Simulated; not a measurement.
# Sn4Co4Er4, PBE: a self-consistent calculation at fixed positions

Program: an electronic-structure code (development build), plane waves with its own PAW datasets. The cell is strained, with displaced atoms. It was generated, and needn't be a real material.

## Input

Lengths are in Å, energies in eV and positions fractional. Keys for the starting density, mixing and convergence are left out.

```yaml
crystal:
  lattice:
    - [7.308701, -0.007526, 0.072535]
    - [-0.004764, 4.513555, -0.026557]
    - [0.076048, -0.043983, 7.598003]
  atoms:
    - { symbol: Sn, position: [0.77146, 0.273421, 0.645237] }
    - { symbol: Sn, position: [0.737958, 0.762441, 0.11378] }
    - { symbol: Sn, position: [0.207574, 0.286459, 0.86226] }
    - { symbol: Sn, position: [0.254985, 0.726341, 0.381952] }
    - { symbol: Co, position: [0.123109, 0.301882, 0.552494] }
    - { symbol: Co, position: [0.352095, 0.748559, 0.073151] }
    - { symbol: Co, position: [0.611905, 0.252522, 0.939488] }
    - { symbol: Co, position: [0.888358, 0.718428, 0.451188] }
    - { symbol: Er, position: [0.010698, 0.23744, 0.147505] }
    - { symbol: Er, position: [0.459445, 0.764724, 0.649661] }
    - { symbol: Er, position: [0.515367, 0.220333, 0.322318] }
    - { symbol: Er, position: [0.977834, 0.764996, 0.815948] }
kpoints:
  mp_grid: { grid: [3, 4, 3], shift: [0.5, 0.0, 0.5] }
magnetization:
  spin_polarized: false
scf:
  occupations: { method: fermi_dirac }
  lower_state_search: "off"
hamiltonian:
  pseudopotentials: { kind: paw }
  xc: pbe
basis:
  ecutwfc: 420
```

## Result

- Free energy: -92945.4085 eV per cell, -7745.4507 eV per atom (its zero depends on the PAW datasets)
- Energy extrapolated to zero smearing: -92944.2064 eV per cell
- Valence electrons: 212
- k-points at the start of the run: 19
- Spin: not polarised

Electrons near each atom are the smooth valence density's integral over a sphere (radii in Å: Sn 1.40, Co 1.39, Er 1.40). The spheres may overlap, only waves up to 11 Å⁻¹ are summed, and the values aren't ionic charges.

| Atom | Electrons |
|---|---|
| Sn 1 | 12.49 |
| Sn 2 | 12.41 |
| Sn 3 | 12.59 |
| Sn 4 | 12.66 |
| Co 5 | 16.64 |
| Co 6 | 16.41 |
| Co 7 | 16.40 |
| Co 8 | 16.40 |
| Er 9 | 20.12 |
| Er 10 | 20.10 |
| Er 11 | 20.07 |
| Er 12 | 20.20 |

Long-wave Fourier components of the smooth valence density, as its integral over the cell times exp(-iG·r), in electrons:

| h k l | d, Å | Re | Im |
|---|---|---|---|
| 0 0 1 | 7.596 | -1.01 | 2.51 |
| 1 0 0 | 7.308 | 6.10 | -4.77 |
| 1 0 1 | 5.320 | -3.72 | 12.5 |
| 1 0 -1 | 5.215 | -0.90 | -4.10 |
| 0 1 0 | 4.513 | -4.77 | 0.98 |
| 0 1 -1 | 3.900 | 15.6 | -2.79 |
| 0 1 1 | 3.861 | -1.81 | -11.2 |
| 1 -1 0 | 3.843 | -12.5 | 5.79 |
| 1 1 0 | 3.837 | -2.79 | 2.86 |
| 0 0 2 | 3.798 | 8.37 | -8.23 |
| 2 0 0 | 3.654 | 26.6 | 3.42 |
| 1 -1 1 | 3.458 | 2.71 | 2.94 |
| 1 1 1 | 3.425 | 13.4 | -0.05 |
| 1 1 -1 | 3.424 | 13.7 | -0.32 |

This state isn't known to be the ground state.
